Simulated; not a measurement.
# Ca4O6Cu2, PBE: a self-consistent calculation at fixed positions

Program: an electronic-structure code (development build), plane waves with its own PAW datasets. The cell matches entry 1525978 of the Crystallography Open Database, at 0.982 times its volume per atom.

## Input

Lengths are in Å, energies in eV and positions fractional. Keys for the starting density, mixing and convergence are left out.

```yaml
crystal:
  lattice:
    - [0.0, 0.0, 3.2328422]
    - [12.15795206, 0.0, 0.0]
    - [0.0, 3.74083186, 0.0]
  atoms:
    - { symbol: Ca, position: [0.0, 0.161, 0.5] }
    - { symbol: Ca, position: [0.5, 0.661, 0.0] }
    - { symbol: Ca, position: [0.0, 0.839, 0.5] }
    - { symbol: Ca, position: [0.5, 0.339, 0.0] }
    - { symbol: O, position: [0.0, 0.0, 0.0] }
    - { symbol: O, position: [0.5, 0.5, 0.5] }
    - { symbol: Cu, position: [0.0, 0.0, 0.5] }
    - { symbol: Cu, position: [0.5, 0.5, 0.0] }
    - { symbol: O, position: [0.0, 0.339, 0.5] }
    - { symbol: O, position: [0.5, 0.839, 0.0] }
    - { symbol: O, position: [0.0, 0.661, 0.5] }
    - { symbol: O, position: [0.5, 0.161, 0.0] }
kpoints:
  mp_grid: { grid: [6, 2, 5], shift: [0.0, 0.0, 0.5] }
magnetization:
  spin_polarized: true
scf:
  occupations: { method: gaussian, width: 0.2941 }
hamiltonian:
  pseudopotentials: { kind: paw }
  xc: pbe
basis:
  ecutwfc: 420
```

## Result

- Free energy: -23915.8029 eV per cell, -1992.9836 eV per atom (its zero depends on the PAW datasets)
- Energy extrapolated to zero smearing: -23915.6902 eV per cell
- Valence electrons: 114
- k-points at the start of the run: 24
- Spin: collinear
- Total spin moment of the cell: about 2.0 μB

Electrons near each atom are the smooth valence density's integral over a sphere (radii in Å: Ca 1.40, O 0.95, Cu 1.40). The spheres may overlap, only waves up to 11 Å⁻¹ are summed, and the values aren't ionic charges. The spin moments are the program's own, from other spheres that don't overlap.

| Atom | Electrons | Spin moment, μB |
|---|---|---|
| Ca 1 | 9.26 | 0.00 |
| Ca 2 | 9.26 | 0.00 |
| Ca 3 | 9.26 | 0.00 |
| Ca 4 | 9.26 | 0.00 |
| O 5 | 5.56 | 0.44 |
| O 6 | 5.56 | 0.44 |
| Cu 7 | 19.90 | 0.07 |
| Cu 8 | 19.90 | 0.07 |
| O 9 | 5.59 | 0.21 |
| O 10 | 5.59 | 0.21 |
| O 11 | 5.59 | 0.21 |
| O 12 | 5.59 | 0.21 |

Long-wave Fourier components of the smooth valence density, as its integral over the cell times exp(-iG·r), in electrons:

| h k l | d, Å | Re | Im |
|---|---|---|---|
| 0 2 0 | 6.079 | 21.8 | 0.00 |
| 0 1 1 | 3.575 | -24.2 | 0.00 |
| 0 1 -1 | 3.575 | -24.2 | 0.00 |
| 1 1 0 | 3.124 | 41.3 | 0.00 |
| 1 -1 0 | 3.124 | 41.3 | 0.00 |
| 0 4 0 | 3.039 | 12.7 | 0.00 |
| 0 3 1 | 2.749 | -15.7 | 0.00 |
| 0 3 -1 | 2.749 | -15.7 | 0.00 |
| 1 3 0 | 2.527 | 30.8 | 0.00 |
| 1 -3 0 | 2.527 | 30.8 | 0.00 |
| 1 0 1 | 2.446 | -53.0 | 0.00 |
| 1 0 -1 | 2.446 | -53.0 | 0.00 |
| 1 2 1 | 2.269 | -4.46 | 0.00 |
| 1 2 -1 | 2.269 | -4.46 | 0.00 |

This state isn't known to be the ground state.
